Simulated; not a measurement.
# Tm2As4Cu2, a composed functional: a self-consistent calculation at fixed positions

Program: an electronic-structure code (development build), plane waves with its own PAW datasets. The cell is a crystal's, with a point defect. It was generated, and needn't be a real material.

## Input

Lengths are in Å, energies in eV and positions fractional. Keys for the starting density, mixing and convergence are left out.

```yaml
crystal:
  lattice:
    - [3.902151, -0.092654, 0.075955]
    - [-0.092654, 3.746297, -0.009984]
    - [0.192705, -0.02533, 9.567547]
  atoms:
    - { symbol: Tm, position: [0.247532, 0.264793, 0.233756] }
    - { symbol: Tm, position: [0.741925, 0.721776, 0.74777] }
    - { symbol: As, position: [0.688926, 0.216102, 0.017052] }
    - { symbol: As, position: [0.223134, 0.634239, 5.2e-05] }
    - { symbol: Cu, position: [0.822686, 0.712799, 0.316135] }
    - { symbol: As, position: [0.284243, 0.298695, 0.663144] }
    - { symbol: As, position: [0.762229, 0.272906, 0.520168] }
    - { symbol: Cu, position: [0.256515, 0.73388, 0.504165] }
kpoints:
  mp_grid: { grid: [5, 5, 2], shift: [0.5, 0.0, 0.0] }
magnetization:
  spin_polarized: false
scf:
  occupations: { method: fermi_dirac, width: 0.1238 }
  lower_state_search: "off"
hamiltonian:
  pseudopotentials: { kind: paw }
  xc: { exchange: b88, correlation: vwn5 }
basis:
  ecutwfc: 420
```

## Result

- Free energy: -58999.0196 eV per cell, -7374.8774 eV per atom (its zero depends on the PAW datasets)
- Energy extrapolated to zero smearing: -58998.5780 eV per cell
- Valence electrons: 144
- k-points at the start of the run: 26
- Spin: not polarised

Electrons near each atom are the smooth valence density's integral over a sphere (radii in Å: Tm 1.40, As 1.40, Cu 1.40). The spheres may overlap, only waves up to 11 Å⁻¹ are summed, and the values aren't ionic charges.

| Atom | Electrons |
|---|---|
| Tm 1 | 21.18 |
| Tm 2 | 21.20 |
| As 3 | 14.25 |
| As 4 | 14.25 |
| Cu 5 | 18.66 |
| As 6 | 14.74 |
| As 7 | 14.47 |
| Cu 8 | 18.90 |

Long-wave Fourier components of the smooth valence density, as the integral over the cell of the density times exp(-iG·r), in electrons:

| h k l | d, Å | Re | Im |
|---|---|---|---|
| 0 0 1 | 9.562 | -17.0 | -3.78 |
| 0 0 2 | 4.781 | -1.59 | -9.86 |
| 1 0 0 | 3.896 | 1.80 | -2.14 |
| 0 1 0 | 3.743 | -20.4 | 6.35 |
| 1 0 1 | 3.659 | -16.5 | -7.28 |
| 1 0 -1 | 3.560 | 8.17 | 10.8 |
| 0 1 -1 | 3.490 | 12.3 | -8.28 |
| 0 1 1 | 3.481 | -9.90 | -11.3 |
| 0 0 3 | 3.187 | 16.1 | 6.44 |
| 1 0 2 | 3.080 | -22.3 | -2.81 |
| 1 0 -2 | 2.964 | 12.7 | -17.4 |
| 0 1 -2 | 2.953 | 26.0 | -3.12 |
| 0 1 2 | 2.942 | -24.9 | -1.88 |
| 1 -1 0 | 2.767 | 9.20 | -3.58 |

This state isn't known to be the ground state. Spin polarisation was switched off, and a magnetic state may lie much lower.
